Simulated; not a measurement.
# Cu4S8C2Ge2, PBEsol: a self-consistent calculation at fixed positions

Program: an electronic-structure code (development build), plane waves with its own PAW datasets. The cell is a crystal's, with a point defect. It was generated, and needn't be a real material.

## Input

Lengths are in Å, energies in eV and positions fractional. Keys for the starting density, mixing and convergence are left out.

```yaml
crystal:
  lattice:
    - [7.169757, 0.001591, 0.012437]
    - [0.001369, 6.176471, -0.013527]
    - [0.010267, -0.012976, 5.904298]
  atoms:
    - { symbol: Cu, position: [0.237833, 0.179343, 0.348182] }
    - { symbol: Cu, position: [0.252622, 0.843276, 0.834025] }
    - { symbol: Cu, position: [0.739381, 0.180409, 0.340553] }
    - { symbol: Cu, position: [0.75552, 0.816279, 0.822821] }
    - { symbol: S, position: [0.008056, 0.3455, 0.832224] }
    - { symbol: C, position: [0.496493, 0.652173, 0.340146] }
    - { symbol: Ge, position: [0.998596, 0.67128, 0.354788] }
    - { symbol: Ge, position: [0.492099, 0.342076, 0.832474] }
    - { symbol: S, position: [0.002888, 0.371072, 0.457131] }
    - { symbol: S, position: [0.499924, 0.626002, 0.957007] }
    - { symbol: S, position: [0.989714, 0.676419, 0.002551] }
    - { symbol: S, position: [0.508819, 0.327129, 0.497768] }
    - { symbol: C, position: [0.251033, 0.171874, 0.960933] }
    - { symbol: S, position: [0.235502, 0.814443, 0.46003] }
    - { symbol: S, position: [0.738385, 0.177725, 0.966434] }
    - { symbol: S, position: [0.759005, 0.811972, 0.445393] }
kpoints:
  mp_grid: { grid: [3, 3, 3], shift: [0.0, 0.5, 0.5] }
magnetization:
  spin_polarized: false
scf:
  occupations: { method: gaussian, width: 0.011 }
  lower_state_search: "off"
hamiltonian:
  pseudopotentials: { kind: paw }
  xc: pbesol
basis:
  ecutwfc: 420
```

## Result

- Free energy: -42423.4792 eV per cell, -2651.4674 eV per atom (its zero depends on the PAW datasets)
- Energy extrapolated to zero smearing: -42423.4790 eV per cell
- Valence electrons: 160
- k-points at the start of the run: 14
- Spin: not polarised

Electrons near each atom are the smooth valence density's integral over a sphere (radii in Å: Cu 1.40, S 1.32, C 1.06, Ge 1.40). The spheres may overlap, only waves up to 11 Å⁻¹ are summed, and the values aren't ionic charges.

| Atom | Electrons |
|---|---|
| Cu 1 | 18.73 |
| Cu 2 | 18.70 |
| Cu 3 | 18.99 |
| Cu 4 | 18.89 |
| S 5 | 5.30 |
| C 6 | 3.20 |
| Ge 7 | 14.55 |
| Ge 8 | 14.16 |
| S 9 | 5.90 |
| S 10 | 5.76 |
| S 11 | 5.70 |
| S 12 | 5.80 |
| C 13 | 3.38 |
| S 14 | 5.65 |
| S 15 | 5.52 |
| S 16 | 5.68 |

Long-wave Fourier components of the smooth valence density, as its integral over the cell times exp(-iG·r), in electrons:

| h k l | d, Å | Re | Im |
|---|---|---|---|
| 1 0 0 | 7.170 | 2.39 | 1.12 |
| 0 1 0 | 6.176 | 10.9 | -0.22 |
| 0 0 1 | 5.904 | -4.95 | 2.92 |
| 1 1 0 | 4.681 | -0.48 | 14.5 |
| 1 -1 0 | 4.678 | 1.92 | -18.7 |
| 1 0 1 | 4.566 | -8.97 | -15.0 |
| 1 0 -1 | 4.550 | -10.7 | 15.8 |
| 0 1 -1 | 4.277 | 27.1 | 15.5 |
| 0 1 1 | 4.259 | -27.2 | 16.5 |
| 1 -1 1 | 3.677 | 6.30 | 10.1 |
| 1 1 -1 | 3.670 | 4.39 | -7.57 |
| 1 1 1 | 3.666 | 7.88 | 3.01 |
| 1 -1 -1 | 3.657 | 2.96 | -8.95 |
| 2 0 0 | 3.585 | -34.9 | -2.62 |

This state isn't known to be the ground state.
